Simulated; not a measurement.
# Rb2TiNaF6, PBE: a self-consistent calculation at fixed positions

Program: an electronic-structure code (development build), plane waves with its own PAW datasets. The cell is a known structure type with other elements put in, then strained and with its atoms displaced. It was generated, and needn't be a real material.

## Input

Lengths are in Å, energies in eV and positions fractional. Keys for the starting density, mixing and convergence are left out.

```yaml
crystal:
  lattice:
    - [0.045586, 4.490753, 4.44431]
    - [4.43451, 0.06038, 4.429516]
    - [4.446111, 4.48756, 0.048779]
  atoms:
    - { symbol: Rb, position: [0.271771, 0.271034, 0.210567] }
    - { symbol: Rb, position: [0.744116, 0.738091, 0.754524] }
    - { symbol: Ti, position: [0.966959, 0.006692, 0.012044] }
    - { symbol: Na, position: [0.488151, 0.480623, 0.531914] }
    - { symbol: F, position: [0.772523, 0.187066, 0.237792] }
    - { symbol: F, position: [0.215911, 0.80253, 0.207908] }
    - { symbol: F, position: [0.217951, 0.79286, 0.777969] }
    - { symbol: F, position: [0.749175, 0.24665, 0.790181] }
    - { symbol: F, position: [0.209247, 0.262963, 0.763193] }
    - { symbol: F, position: [0.758466, 0.807318, 0.212424] }
kpoints:
  mp_grid: { grid: [4, 4, 4], shift: [0.0, 0.5, 0.0] }
magnetization:
  spin_polarized: false
scf:
  occupations: { method: fermi_dirac }
  lower_state_search: "off"
hamiltonian:
  pseudopotentials: { kind: paw }
  xc: pbe
basis:
  ecutwfc: 420
```

## Result

- Free energy: -15383.9048 eV per cell, -1538.3905 eV per atom (its zero depends on the PAW datasets)
- Energy extrapolated to zero smearing: -15383.7723 eV per cell
- Valence electrons: 81
- k-points at the start of the run: 32
- Spin: not polarised

Electrons near each atom are the smooth valence density's integral over a sphere (radii in Å: Rb 1.40, Ti 1.40, Na 1.40, F 0.96). The spheres may overlap, only waves up to 11 Å⁻¹ are summed, and the values aren't ionic charges.

| Atom | Electrons |
|---|---|
| Rb 1 | 7.45 |
| Rb 2 | 7.45 |
| Ti 3 | 12.14 |
| Na 4 | 8.27 |
| F 5 | 6.77 |
| F 6 | 6.71 |
| F 7 | 6.71 |
| F 8 | 6.73 |
| F 9 | 6.69 |
| F 10 | 6.76 |

Long-wave Fourier components of the smooth valence density, as its integral over the cell times exp(-iG·r), in electrons:

| h k l | d, Å | Re | Im |
|---|---|---|---|
| 1 1 1 | 5.174 | 10.4 | 0.84 |
| 1 0 0 | 5.104 | 6.11 | 1.71 |
| 0 0 1 | 5.099 | 10.8 | 1.23 |
| 0 1 0 | 5.082 | 8.81 | -1.80 |
| 1 0 1 | 4.458 | 17.9 | 0.16 |
| 0 1 1 | 4.417 | 18.3 | -6.52 |
| 1 1 0 | 4.412 | 17.6 | 5.95 |
| 2 1 1 | 3.159 | 12.2 | 1.94 |
| 1 1 2 | 3.158 | 13.6 | 0.74 |
| 1 2 1 | 3.134 | 14.3 | 0.87 |
| 1 -1 0 | 3.118 | 13.0 | 2.41 |
| 0 1 -1 | 3.114 | 12.8 | 7.31 |
| 1 0 -1 | 3.110 | 11.7 | 2.62 |
| 2 1 2 | 2.706 | -1.41 | 2.12 |

This state isn't known to be the ground state.
